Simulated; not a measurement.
# Al2PrAg3, a composed functional: a self-consistent calculation at fixed positions

Program: an electronic-structure code (development build), plane waves with its own PAW datasets. The cell is a known structure type with other elements put in, then strained and with its atoms displaced. It was generated, and needn't be a real material.

## Input

Lengths are in Å, energies in eV and positions fractional. Keys for the starting density, mixing and convergence are left out.

```yaml
crystal:
  lattice:
    - [2.740142, 4.656864, -0.039101]
    - [-2.632379, 4.594647, 0.036759]
    - [-0.061629, -0.001098, 4.471018]
  atoms:
    - { symbol: Al, position: [0.346484, 0.291965, 0.021591], spin: 0.0 }
    - { symbol: Al, position: [0.635576, 0.690476, 0.03065], spin: 0.0 }
    - { symbol: Pr, position: [0.974283, 0.034493, 0.048536], spin: 2.0 }
    - { symbol: Ag, position: [0.477205, 0.516404, 0.605202], spin: 0.0 }
    - { symbol: Ag, position: [0.540991, 0.95509, 0.492487], spin: 0.0 }
    - { symbol: Ag, position: [0.974979, 0.496968, 0.521199], spin: 0.0 }
kpoints:
  mp_grid: { grid: [4, 4, 4], shift: [0.0, 0.0, 0.5] }
magnetization:
  spin_polarized: true
scf:
  occupations: { method: gaussian, width: 0.0558 }
hamiltonian:
  pseudopotentials: { kind: paw }
  xc: { exchange: { rpw86: 0.54, b88: 0.46 }, correlation: pbe }
basis:
  ecutwfc: 420
```

## Result

- Free energy: -30938.1521 eV per cell, -5156.3587 eV per atom (its zero depends on the PAW datasets)
- Energy extrapolated to zero smearing: -30938.1436 eV per cell
- Valence electrons: 76
- k-points at the start of the run: 32
- Spin: collinear
- Total spin moment of the cell: about 2.7 μB

Electrons near each atom are the smooth valence density's integral over a sphere (radii in Å: Al 1.40, Pr 1.40, Ag 1.40). The spheres may overlap, only waves up to 11 Å⁻¹ are summed, and the values aren't ionic charges. The spin moments are the program's own, from other spheres that don't overlap.

| Atom | Electrons | Spin moment, μB |
|---|---|---|
| Al 1 | 2.25 | 0.02 |
| Al 2 | 2.40 | 0.02 |
| Pr 3 | 10.53 | 2.24 |
| Ag 4 | 18.38 | 0.01 |
| Ag 5 | 18.49 | 0.02 |
| Ag 6 | 18.36 | 0.01 |

Long-wave Fourier components of the smooth valence density, as its integral over the cell times exp(-iG·r), in electrons:

| h k l | d, Å | Re | Im |
|---|---|---|---|
| 1 0 0 | 4.691 | -8.54 | 5.60 |
| 1 1 0 | 4.625 | -8.48 | -3.22 |
| 0 1 0 | 4.598 | -8.68 | 3.75 |
| 0 0 1 | 4.470 | -32.3 | 7.88 |
| 1 0 -1 | 3.276 | 13.9 | 4.44 |
| 0 1 1 | 3.244 | 15.2 | -18.2 |
| 1 1 -1 | 3.214 | 21.0 | -3.56 |
| 1 1 1 | 3.214 | 20.6 | 7.10 |
| 1 0 1 | 3.197 | 16.4 | -10.4 |
| 0 1 -1 | 3.167 | 16.9 | 6.30 |
| 2 1 0 | 2.701 | -5.93 | -7.98 |
| 1 -1 0 | 2.685 | -5.30 | 8.87 |
| 1 2 0 | 2.647 | -6.18 | -1.66 |
| 2 0 0 | 2.346 | 31.6 | 2.15 |

This state isn't known to be the ground state. An open f shell has many self-consistent states, and a run often ends in a higher one.
